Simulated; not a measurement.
# PC2H6, r2SCAN: a self-consistent calculation at fixed positions

Program: an electronic-structure code (development build), plane waves with its own PAW datasets. The system is an isolated atom, molecule or cluster in a periodic box.

## Input

Lengths are in Å, energies in eV and positions fractional. Keys for the starting density, mixing and convergence are left out.

```yaml
crystal:
  lattice:
    - [12.61595, 0.0, 0.0]
    - [0.0, 13.655203, 0.0]
    - [0.0, 0.0, 11.203302]
  atoms:
    - { symbol: P, position: [0.493114066, 0.499874756, 0.510234307], spin: 0.3333 }
    - { symbol: C, position: [0.556269234, 0.388545542, 0.489366266], spin: 0.3333 }
    - { symbol: H, position: [0.639574358, 0.396676074, 0.498073549] }
    - { symbol: H, position: [0.52427614, 0.330410224, 0.548955279] }
    - { symbol: H, position: [0.555944087, 0.358142788, 0.396483273] }
    - { symbol: C, position: [0.422663958, 0.608016037, 0.532272025], spin: 0.3333 }
    - { symbol: H, position: [0.478150423, 0.669589776, 0.565231977] }
    - { symbol: H, position: [0.389207834, 0.629716485, 0.452415512] }
    - { symbol: H, position: [0.360425642, 0.604627746, 0.603516727] }
kpoints:
  mp_grid: { grid: [1, 1, 1], shift: [0.0, 0.0, 0.0] }
magnetization:
  spin_polarized: true
scf:
  occupations: { method: fermi_dirac, width: 0.0145 }
hamiltonian:
  pseudopotentials: { kind: paw }
  xc: r2scan
basis:
  ecutwfc: 500
```

## Result

- Free energy: -1354.4882 eV per cell, -150.4987 eV per atom (its zero depends on the PAW datasets)
- Energy extrapolated to zero smearing: -1354.4882 eV per cell
- Valence electrons: 19
- k-points at the start of the run: 1
- Spin: collinear
- Total spin moment of the cell: about 3.0 μB

Electrons near each atom are the smooth valence density's integral over a sphere (radii in Å: P 1.39, C 1.06, H 0.66). The spheres may overlap, only waves up to 11 Å⁻¹ are summed, and the values aren't ionic charges. The spin moments are the program's own, from other spheres that don't overlap.

| Atom | Electrons | Spin moment, μB |
|---|---|---|
| P 1 | 5.15 | 0.46 |
| C 2 | 4.61 | 0.06 |
| H 3 | 0.90 | 0.02 |
| H 4 | 0.84 | 0.02 |
| H 5 | 0.83 | 0.03 |
| C 6 | 4.59 | 0.06 |
| H 7 | 0.79 | 0.03 |
| H 8 | 0.94 | 0.02 |
| H 9 | 0.83 | 0.02 |

Long-wave Fourier components of the smooth valence density, as the integral over the cell of the density times exp(-iG·r), in electrons:

| h k l | d, Å | Re | Im |
|---|---|---|---|
| 0 1 0 | 13.655 | -14.6 | -0.11 |
| 1 0 0 | 12.616 | -16.6 | -0.95 |
| 0 0 1 | 11.203 | -17.5 | 1.20 |
| 1 1 0 | 9.267 | 16.5 | 1.12 |
| 1 -1 0 | 9.267 | 9.02 | 0.43 |
| 0 1 1 | 8.661 | 12.1 | -0.72 |
| 0 1 -1 | 8.661 | 14.7 | 1.08 |
| 1 0 1 | 8.377 | 16.2 | -0.20 |
| 1 0 -1 | 8.377 | 14.4 | 1.75 |
| 1 1 1 | 7.141 | -14.8 | -0.03 |
| 1 1 -1 | 7.141 | -15.6 | -1.95 |
| 1 -1 1 | 7.141 | -10.1 | 0.21 |
| 1 -1 -1 | 7.141 | -6.57 | -0.75 |
| 0 2 0 | 6.828 | 4.79 | 0.03 |

This state isn't known to be the ground state.
